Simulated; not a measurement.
# CuEr, PBEsol +U: a self-consistent calculation at fixed positions

Program: an electronic-structure code (development build), plane waves with its own PAW datasets. The cell matches entry 1524171 of the Crystallography Open Database, at 1.038 times its volume per atom.

## Input

Lengths are in Å, energies in eV and positions fractional. Keys for the starting density, mixing and convergence are left out.

```yaml
crystal:
  lattice:
    - [3.47129007, 0.0, 0.0]
    - [0.0, 3.47129007, 0.0]
    - [0.0, 0.0, 3.47129007]
  atoms:
    - { symbol: Cu, position: [0.0, 0.0, 0.0], spin: 1.0 }
    - { symbol: Er, position: [0.5, 0.5, 0.5], spin: -3.0 }
kpoints:
  mp_grid: { grid: [5, 5, 5], shift: [0.0, 0.0, 0.0] }
magnetization:
  spin_polarized: true
scf:
  occupations: { method: fermi_dirac, width: 0.1385 }
hamiltonian:
  pseudopotentials: { kind: paw }
  xc: pbesol
  hubbard:
    projectors: all-electron-ortho-atomic
    sites:
      - { species: Cu, l: d, u_eff: 4.07 }
      - { species: Er, l: f, u_eff: 6.57 }
basis:
  ecutwfc: 420
```

## Result

- Free energy: -18561.3035 eV per cell, -9280.6518 eV per atom (its zero depends on the PAW datasets)
- Energy extrapolated to zero smearing: -18561.2611 eV per cell
- Valence electrons: 41
- k-points at the start of the run: 63 (the crystal's symmetry wasn't imposed)
- Spin: collinear
- Total spin moment of the cell: about -3.0 μB

Electrons near each atom are the smooth valence density's integral over a sphere (radii in Å: Cu 1.40, Er 1.40). The spheres may overlap, only waves up to 11 Å⁻¹ are summed, and the values aren't ionic charges. The spin moments are the program's own, from other spheres that don't overlap.

| Atom | Electrons | Spin moment, μB |
|---|---|---|
| Cu 1 | 18.48 | 0.00 |
| Er 2 | 19.77 | -3.00 |

Long-wave Fourier components of the smooth valence density, as its integral over the cell times exp(-iG·r), in electrons:

| h k l | d, Å | Re | Im |
|---|---|---|---|
| 0 0 1 | 3.471 | -0.09 | 0.00 |
| 0 1 0 | 3.471 | -0.09 | 0.00 |
| 1 0 0 | 3.471 | -0.09 | 0.00 |
| 0 1 1 | 2.455 | 25.4 | 0.00 |
| 0 1 -1 | 2.455 | 25.4 | 0.00 |
| 1 0 1 | 2.455 | 25.4 | 0.00 |
| 1 0 -1 | 2.455 | 25.4 | 0.00 |
| 1 1 0 | 2.455 | 25.4 | 0.00 |
| 1 -1 0 | 2.455 | 25.4 | 0.00 |
| 1 1 1 | 2.004 | 1.14 | 0.00 |
| 1 1 -1 | 2.004 | 1.14 | 0.00 |
| 1 -1 1 | 2.004 | 1.14 | 0.00 |
| 1 -1 -1 | 2.004 | 1.14 | 0.00 |
| 0 0 2 | 1.736 | 18.4 | 0.00 |

This state isn't known to be the ground state. An open f shell has many self-consistent states, and a run often ends in a higher one.
